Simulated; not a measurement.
# Ce2H2Sn2Co2, r2SCAN: a self-consistent calculation at fixed positions

Program: an electronic-structure code (development build), plane waves with its own PAW datasets. The cell is a known structure type with other elements put in, then strained and with its atoms displaced. It was generated, and needn't be a real material.

## Input

Lengths are in Å, energies in eV and positions fractional. Keys for the starting density, mixing and convergence are left out.

```yaml
crystal:
  lattice:
    - [4.077574, -0.019805, -0.017838]
    - [-0.019805, 4.129289, 0.019953]
    - [-0.034152, 0.038203, 7.96475]
  atoms:
    - { symbol: Ce, position: [0.278861, 0.25199, 0.687349] }
    - { symbol: Ce, position: [0.760991, 0.742067, 0.344293] }
    - { symbol: H, position: [0.277318, 0.745487, 0.497972] }
    - { symbol: H, position: [0.762418, 0.285157, 0.501537] }
    - { symbol: Sn, position: [0.274463, 0.259729, 0.159128] }
    - { symbol: Sn, position: [0.769709, 0.744942, 0.823949] }
    - { symbol: Co, position: [0.750541, 0.255965, 0.982128] }
    - { symbol: Co, position: [0.254983, 0.77833, 0.993855] }
kpoints:
  mp_grid: { grid: [5, 4, 3], shift: [0.0, 0.0, 0.0] }
magnetization:
  spin_polarized: false
scf:
  occupations: { method: fermi_dirac }
  lower_state_search: standard
hamiltonian:
  pseudopotentials: { kind: paw }
  xc: r2scan
basis:
  ecutwfc: 500
```

## Result

- Free energy: -35554.2921 eV per cell, -4444.2865 eV per atom (its zero depends on the PAW datasets)
- Energy extrapolated to zero smearing: -35554.1191 eV per cell
- Valence electrons: 88
- k-points at the start of the run: 31
- Spin: not polarised

Electrons near each atom are the smooth valence density's integral over a sphere (radii in Å: Ce 1.40, H 0.66, Sn 1.40, Co 1.39). The spheres may overlap, only waves up to 11 Å⁻¹ are summed, and the values aren't ionic charges.

| Atom | Electrons |
|---|---|
| Ce 1 | 9.33 |
| Ce 2 | 9.25 |
| H 3 | 0.66 |
| H 4 | 0.66 |
| Sn 5 | 12.64 |
| Sn 6 | 12.75 |
| Co 7 | 16.95 |
| Co 8 | 16.93 |

Long-wave Fourier components of the smooth valence density, as its integral over the cell times exp(-iG·r), in electrons:

| h k l | d, Å | Re | Im |
|---|---|---|---|
| 0 0 1 | 7.964 | 33.5 | 4.09 |
| 0 1 0 | 4.129 | 0.40 | -0.21 |
| 1 0 0 | 4.077 | -1.58 | 0.14 |
| 0 0 2 | 3.982 | 12.2 | 4.70 |
| 0 1 1 | 3.680 | -2.96 | -1.64 |
| 0 1 -1 | 3.651 | 6.81 | -2.53 |
| 1 0 -1 | 3.642 | 6.59 | -2.93 |
| 1 0 1 | 3.617 | -7.35 | -1.09 |
| 1 -1 0 | 2.915 | -1.99 | -5.45 |
| 1 1 0 | 2.887 | 2.06 | -0.11 |
| 0 1 2 | 2.880 | -16.4 | 0.20 |
| 1 0 -2 | 2.861 | 21.6 | -2.99 |
| 0 1 -2 | 2.853 | 20.2 | -0.09 |
| 1 0 2 | 2.837 | -21.5 | 2.22 |

This state isn't known to be the ground state.
